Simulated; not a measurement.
# Os2LuP2, a composed functional: a self-consistent calculation at fixed positions

Program: an electronic-structure code (development build), plane waves with its own PAW datasets. The cell is a known structure type with other elements put in, then strained and with its atoms displaced. It was generated, and needn't be a real material.

## Input

Lengths are in Å, energies in eV and positions fractional. Keys for the starting density, mixing and convergence are left out.

```yaml
crystal:
  lattice:
    - [-0.040645, 4.2016, 0.016023]
    - [4.040067, -0.040645, -0.032644]
    - [2.03764, 2.061861, -4.789933]
  atoms:
    - { symbol: Os, position: [0.750639, 0.253793, 0.503881] }
    - { symbol: Os, position: [0.246425, 0.749518, 0.499841] }
    - { symbol: Lu, position: [0.004106, 0.991065, 0.992861] }
    - { symbol: P, position: [0.368986, 0.369223, 0.266363] }
    - { symbol: P, position: [0.629037, 0.627715, 0.755465] }
kpoints:
  mp_grid: { grid: [5, 5, 4], shift: [0.0, 0.0, 0.5] }
magnetization:
  spin_polarized: false
scf:
  occupations: { method: gaussian, width: 0.0139 }
hamiltonian:
  pseudopotentials: { kind: paw }
  xc:
    exchange: { pbe: { weight: 1.0, kappa: 1.23, mu: 0.2005 } }
    correlation: { pbe: 1.0 }
basis:
  ecutwfc: 420
```

## Result

- Free energy: -38952.7041 eV per cell, -7790.5408 eV per atom (its zero depends on the PAW datasets)
- Energy extrapolated to zero smearing: -38952.7038 eV per cell
- Valence electrons: 67
- k-points at the start of the run: 50
- Spin: not polarised

Electrons near each atom are the smooth valence density's integral over a sphere (radii in Å: Os 1.40, Lu 1.40, P 1.39). The spheres may overlap, only waves up to 11 Å⁻¹ are summed, and the values aren't ionic charges.

| Atom | Electrons |
|---|---|
| Os 1 | 15.23 |
| Os 2 | 15.24 |
| Lu 3 | 22.83 |
| P 4 | 5.35 |
| P 5 | 5.22 |

Long-wave Fourier components of the smooth valence density, as its integral over the cell times exp(-iG·r), in electrons:

| h k l | d, Å | Re | Im |
|---|---|---|---|
| 0 0 1 | 4.781 | -4.54 | 1.25 |
| 1 0 0 | 3.857 | 16.1 | -0.52 |
| 1 0 1 | 3.836 | 15.1 | 0.61 |
| 0 1 1 | 3.742 | 16.1 | 2.14 |
| 0 1 0 | 3.700 | 15.3 | 1.05 |
| 1 -1 0 | 2.941 | 2.26 | -1.77 |
| 1 1 1 | 2.883 | 2.31 | 1.31 |
| 1 0 -1 | 2.548 | 17.1 | -0.96 |
| 1 0 2 | 2.530 | 17.5 | 0.76 |
| 1 -1 -1 | 2.524 | 29.9 | -1.48 |
| 0 1 2 | 2.522 | 16.1 | 2.04 |
| 1 -1 1 | 2.486 | 29.5 | -0.44 |
| 0 1 -1 | 2.483 | 16.6 | 0.29 |
| 1 1 2 | 2.476 | 29.3 | 1.46 |

This state isn't known to be the ground state.
